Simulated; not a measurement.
# NBiCa3, r2SCAN: a self-consistent calculation at fixed positions

Program: an electronic-structure code (development build), plane waves with its own PAW datasets. The cell is strained, with displaced atoms. It was generated, and needn't be a real material.

## Input

Lengths are in Å, energies in eV and positions fractional. Keys for the starting density, mixing and convergence are left out.

```yaml
crystal:
  lattice:
    - [4.866723, 0.104905, -0.057072]
    - [0.104905, 4.701615, -0.021225]
    - [-0.057072, -0.021225, 4.730116]
  atoms:
    - { symbol: "N", position: [0.52358, 0.52955, 0.508744] }
    - { symbol: Bi, position: [0.960878, 0.968806, 0.012949] }
    - { symbol: Ca, position: [0.998923, 0.492256, 0.507289] }
    - { symbol: Ca, position: [0.498976, 0.02329, 0.507896] }
    - { symbol: Ca, position: [0.504054, 0.46923, 0.997443] }
kpoints:
  mp_grid: { grid: [4, 4, 4], shift: [0.5, 0.0, 0.0] }
magnetization:
  spin_polarized: false
scf:
  occupations: { method: fermi_dirac }
  lower_state_search: "off"
hamiltonian:
  pseudopotentials: { kind: paw }
  xc: r2scan
basis:
  ecutwfc: 500
```

## Result

- Free energy: -18266.3728 eV per cell, -3653.2746 eV per atom (its zero depends on the PAW datasets)
- Energy extrapolated to zero smearing: -18266.3725 eV per cell
- Valence electrons: 50
- k-points at the start of the run: 32
- Spin: not polarised

Electrons near each atom are the smooth valence density's integral over a sphere (radii in Å: N 1.02, Bi 1.40, Ca 1.40). The spheres may overlap, only waves up to 11 Å⁻¹ are summed, and the values aren't ionic charges.

| Atom | Electrons |
|---|---|
| N 1 | 4.84 |
| Bi 2 | 13.10 |
| Ca 3 | 8.58 |
| Ca 4 | 8.63 |
| Ca 5 | 8.61 |

Long-wave Fourier components of the smooth valence density, as the integral over the cell of the density times exp(-iG·r), in electrons:

| h k l | d, Å | Re | Im |
|---|---|---|---|
| 1 0 0 | 4.862 | -0.95 | 3.75 |
| 0 0 1 | 4.729 | -0.72 | 0.16 |
| 0 1 0 | 4.698 | -0.78 | 0.19 |
| 1 1 0 | 3.455 | 5.91 | 4.18 |
| 1 0 -1 | 3.430 | 6.46 | 2.84 |
| 1 0 1 | 3.351 | 6.56 | 0.69 |
| 0 1 -1 | 3.347 | 6.49 | 2.01 |
| 0 1 1 | 3.319 | 6.77 | 0.01 |
| 1 -1 0 | 3.307 | 6.55 | -1.40 |
| 1 1 -1 | 2.820 | 19.0 | 5.47 |
| 1 1 1 | 2.760 | 19.1 | 3.81 |
| 1 -1 -1 | 2.723 | 19.0 | 0.48 |
| 1 -1 1 | 2.697 | 18.9 | -1.12 |
| 2 0 0 | 2.431 | 21.8 | 1.84 |

This state isn't known to be the ground state.
